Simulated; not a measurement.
# Ge2GdRh3, PBE: a self-consistent calculation at fixed positions

Program: an electronic-structure code (development build), plane waves with its own PAW datasets. The cell is a slab in vacuum. It was generated, and needn't be a real material.

## Input

Lengths are in Å, energies in eV and positions fractional. Keys for the starting density, mixing and convergence are left out.

```yaml
crystal:
  lattice:
    - [3.326455, 0.0, 0.0]
    - [0.387658, -5.926435, 0.0]
    - [0.0, 0.0, 20.32757067]
  atoms:
    - { symbol: Ge, position: [0.01296, 0.060154, 0.58184871] }
    - { symbol: Ge, position: [0.035228, 0.570161, 0.50544922] }
    - { symbol: Gd, position: [0.981957, 0.077433, 0.42172302] }
    - { symbol: Rh, position: [0.489601, 0.573922, 0.4181513] }
    - { symbol: Rh, position: [0.50518, 0.806001, 0.54056466] }
    - { symbol: Rh, position: [0.514952, 0.319838, 0.53806156] }
kpoints:
  mp_grid: { grid: [5, 3, 1], shift: [0.5, 0.5, 0.0] }
magnetization:
  spin_polarized: false
scf:
  occupations: { method: fermi_dirac }
  lower_state_search: "off"
hamiltonian:
  pseudopotentials: { kind: paw }
  xc: pbe
efield:
  axis: 3
  dipole_correction: true
basis:
  ecutwfc: 420
```

## Result

- Free energy: -37123.1622 eV per cell, -6187.1937 eV per atom (its zero depends on the PAW datasets)
- Energy extrapolated to zero smearing: -37122.6558 eV per cell
- Valence electrons: 97
- k-points at the start of the run: 8
- Spin: not polarised

Electrons near each atom are the smooth valence density's integral over a sphere (radii in Å: Ge 1.40, Gd 1.40, Rh 1.40). The spheres may overlap, only waves up to 11 Å⁻¹ are summed, and the values aren't ionic charges.

| Atom | Electrons |
|---|---|
| Ge 1 | 13.19 |
| Ge 2 | 13.96 |
| Gd 3 | 15.80 |
| Rh 4 | 16.20 |
| Rh 5 | 16.62 |
| Rh 6 | 16.59 |

Long-wave Fourier components of the smooth valence density, as its integral over the cell times exp(-iG·r), in electrons:

| h k l | d, Å | Re | Im |
|---|---|---|---|
| 0 0 1 | 20.328 | -88.8 | -1.10 |
| 0 0 2 | 10.164 | 66.8 | 0.17 |
| 0 0 3 | 6.776 | -37.9 | 3.72 |
| 0 1 0 | 5.926 | -1.04 | 0.91 |
| 0 1 1 | 5.690 | 4.01 | 4.01 |
| 0 1 -1 | 5.690 | 0.57 | -6.74 |
| 0 1 2 | 5.120 | -8.41 | -6.27 |
| 0 1 -2 | 5.120 | -2.88 | 11.4 |
| 0 0 4 | 5.082 | 9.93 | -10.0 |
| 0 1 3 | 4.461 | 12.8 | 5.12 |
| 0 1 -3 | 4.461 | 7.28 | -13.5 |
| 0 0 5 | 4.066 | 10.8 | 17.1 |
| 0 1 4 | 3.858 | -15.9 | -1.07 |
| 0 1 -4 | 3.858 | -12.4 | 12.4 |

This state isn't known to be the ground state.
